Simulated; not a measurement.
# Cr2O3NH2, PBE with spin-orbit coupling: a self-consistent calculation at fixed positions

Program: an electronic-structure code (development build), plane waves with its own PAW datasets. The cell is a crystal's, with a point defect. It was generated, and needn't be a real material.

## Input

Lengths are in Å, energies in eV and positions fractional. Keys for the starting density, mixing and convergence are left out.

```yaml
crystal:
  lattice:
    - [4.994158, 0.023948, -0.018014]
    - [0.02117, 4.354919, -0.057214]
    - [-0.011097, -0.039869, 3.037374]
  atoms:
    - { symbol: Cr, position: [0.975322, 0.262968, 0.008757], spin: 3, spin_axis: [0.99998, 0.0048, -0.00361] }
    - { symbol: Cr, position: [0.511468, 0.730019, 0.499488], spin: 3, spin_axis: [0.99998, 0.0048, -0.00361] }
    - { symbol: O, position: [0.387146, 0.471933, 0.004493] }
    - { symbol: O, position: [0.884928, 0.516314, 0.487812] }
    - { symbol: "N", position: [0.669357, 0.017062, 0.016425] }
    - { symbol: O, position: [0.165325, 0.970594, 0.511388] }
    - { symbol: H, position: [0.526868, 0.21469, 0.016819] }
    - { symbol: H, position: [0.047751, 0.788695, 0.484033] }
kpoints:
  mp_grid: { grid: [4, 4, 6], shift: [0.5, 0.0, 0.5] }
magnetization:
  noncollinear: true
  spin_orbit: true
scf:
  occupations: { method: gaussian, width: 0.2168 }
hamiltonian:
  pseudopotentials: { kind: paw_fr }
  xc: pbe
basis:
  ecutwfc: 420
```

## Result

- Free energy: -8875.1571 eV per cell, -1109.3946 eV per atom (its zero depends on the PAW datasets)
- Energy extrapolated to zero smearing: -8875.1253 eV per cell
- Valence electrons: 53
- k-points at the start of the run: 96
- Spin: spinor wavefunctions
- Total spin moment of the cell: about (4.4, 2.4, 0.2) μB

Electrons near each atom are the smooth valence density's integral over a sphere (radii in Å: Cr 1.40, O 0.95, N 1.02, H 0.66). The spheres may overlap, only waves up to 11 Å⁻¹ are summed, and the values aren't ionic charges. The spin moments are the program's own, under a smooth weight round each atom that overlaps its neighbours', so an atom can show some of a neighbour's spin and they needn't add up to the total.

| Atom | Electrons | Spin moment (x, y, z), μB |
|---|---|---|
| Cr 1 | 13.92 | 2.02, 1.07, 0.11 |
| Cr 2 | 13.74 | 2.10, 1.13, 0.11 |
| O 3 | 5.71 | 0.16, 0.09, 0.01 |
| O 4 | 5.75 | 0.29, 0.16, 0.02 |
| N 5 | 5.04 | 0.07, 0.04, 0.00 |
| O 6 | 5.86 | 0.18, 0.09, 0.01 |
| H 7 | 0.91 | -0.04, -0.02, 0.00 |
| H 8 | 1.06 | 0.06, 0.03, 0.00 |

Long-wave Fourier components of the smooth valence density, as its integral over the cell times exp(-iG·r), in electrons:

| h k l | d, Å | Re | Im |
|---|---|---|---|
| 1 0 0 | 4.994 | 0.38 | 1.83 |
| 0 1 0 | 4.354 | -2.93 | 0.07 |
| 1 1 0 | 3.297 | 2.35 | -17.7 |
| 1 -1 0 | 3.266 | -0.32 | 15.5 |
| 0 0 1 | 3.037 | -1.00 | -1.17 |
| 1 0 -1 | 2.603 | 5.45 | 2.01 |
| 1 0 1 | 2.586 | 6.87 | 1.46 |
| 0 1 -1 | 2.522 | -0.06 | -19.7 |
| 2 0 0 | 2.497 | 14.2 | 2.76 |
| 0 1 1 | 2.461 | -1.07 | -18.5 |
| 1 1 -1 | 2.261 | 1.78 | 9.43 |
| 1 -1 1 | 2.241 | 0.04 | 10.0 |
| 1 -1 -1 | 2.208 | -1.23 | 8.96 |
| 1 1 1 | 2.207 | 1.69 | 9.87 |

This state isn't known to be the ground state.
